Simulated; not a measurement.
# Au4In6Rb, r2SCAN: a self-consistent calculation at fixed positions

Program: an electronic-structure code (development build), plane waves with its own PAW datasets. The cell is strained, with displaced atoms. It was generated, and needn't be a real material.

## Input

Lengths are in Å, energies in eV and positions fractional. Keys for the starting density, mixing and convergence are left out.

```yaml
crystal:
  lattice:
    - [8.048168, 0.000254, 0.015265]
    - [-4.023864, 6.986803, -0.008779]
    - [0.008476, -0.000735, 4.490029]
  atoms:
    - { symbol: Au, position: [0.350739, 0.674191, 0.922464] }
    - { symbol: Au, position: [0.771549, 0.253006, 0.468243] }
    - { symbol: Au, position: [0.410889, 0.231097, 0.509823] }
    - { symbol: Au, position: [0.816129, 0.60336, 0.450941] }
    - { symbol: In, position: [0.232787, 0.810039, 0.479509] }
    - { symbol: In, position: [0.639472, 0.845858, 0.505095] }
    - { symbol: In, position: [0.184723, 0.414118, 0.558297] }
    - { symbol: In, position: [0.538914, 0.456234, 0.052472] }
    - { symbol: In, position: [0.924175, 0.441207, 0.920947] }
    - { symbol: In, position: [0.572459, 0.091518, 0.946764] }
    - { symbol: Rb, position: [0.995434, 0.979625, 0.003049] }
kpoints:
  mp_grid: { grid: [3, 3, 4], shift: [0.0, 0.5, 0.5] }
magnetization:
  spin_polarized: false
scf:
  occupations: { method: fermi_dirac }
  lower_state_search: "off"
hamiltonian:
  pseudopotentials: { kind: paw }
  xc: r2scan
basis:
  ecutwfc: 500
```

## Result

- Free energy: -89603.8841 eV per cell, -8145.8076 eV per atom (its zero depends on the PAW datasets)
- Energy extrapolated to zero smearing: -89603.8213 eV per cell
- Valence electrons: 163
- k-points at the start of the run: 18
- Spin: not polarised

Electrons near each atom are the smooth valence density's integral over a sphere (radii in Å: Au 1.40, In 1.40, Rb 1.40). The spheres may overlap, only waves up to 11 Å⁻¹ are summed, and the values aren't ionic charges.

| Atom | Electrons |
|---|---|
| Au 1 | 18.06 |
| Au 2 | 18.17 |
| Au 3 | 17.94 |
| Au 4 | 17.96 |
| In 5 | 11.49 |
| In 6 | 11.46 |
| In 7 | 11.60 |
| In 8 | 11.54 |
| In 9 | 11.69 |
| In 10 | 11.59 |
| Rb 11 | 7.51 |

Long-wave Fourier components of the smooth valence density, as its integral over the cell times exp(-iG·r), in electrons:

| h k l | d, Å | Re | Im |
|---|---|---|---|
| 0 1 0 | 6.987 | -23.7 | -6.90 |
| 1 0 0 | 6.974 | -20.8 | 9.98 |
| 1 -1 0 | 6.974 | -24.4 | -6.93 |
| 0 0 1 | 4.490 | -26.6 | 7.62 |
| 1 1 0 | 4.032 | 2.73 | 4.06 |
| 1 -2 0 | 4.031 | 12.2 | -2.14 |
| 2 -1 0 | 4.024 | 7.68 | -6.92 |
| 1 -1 1 | 3.781 | -13.7 | 6.33 |
| 1 0 1 | 3.781 | 6.46 | -10.8 |
| 0 1 -1 | 3.778 | -0.60 | 11.2 |
| 0 1 1 | 3.777 | -1.15 | 8.47 |
| 1 0 -1 | 3.770 | -16.1 | -7.08 |
| 1 -1 -1 | 3.769 | 13.2 | 24.5 |
| 0 2 0 | 3.494 | -13.7 | -1.23 |

This state isn't known to be the ground state.
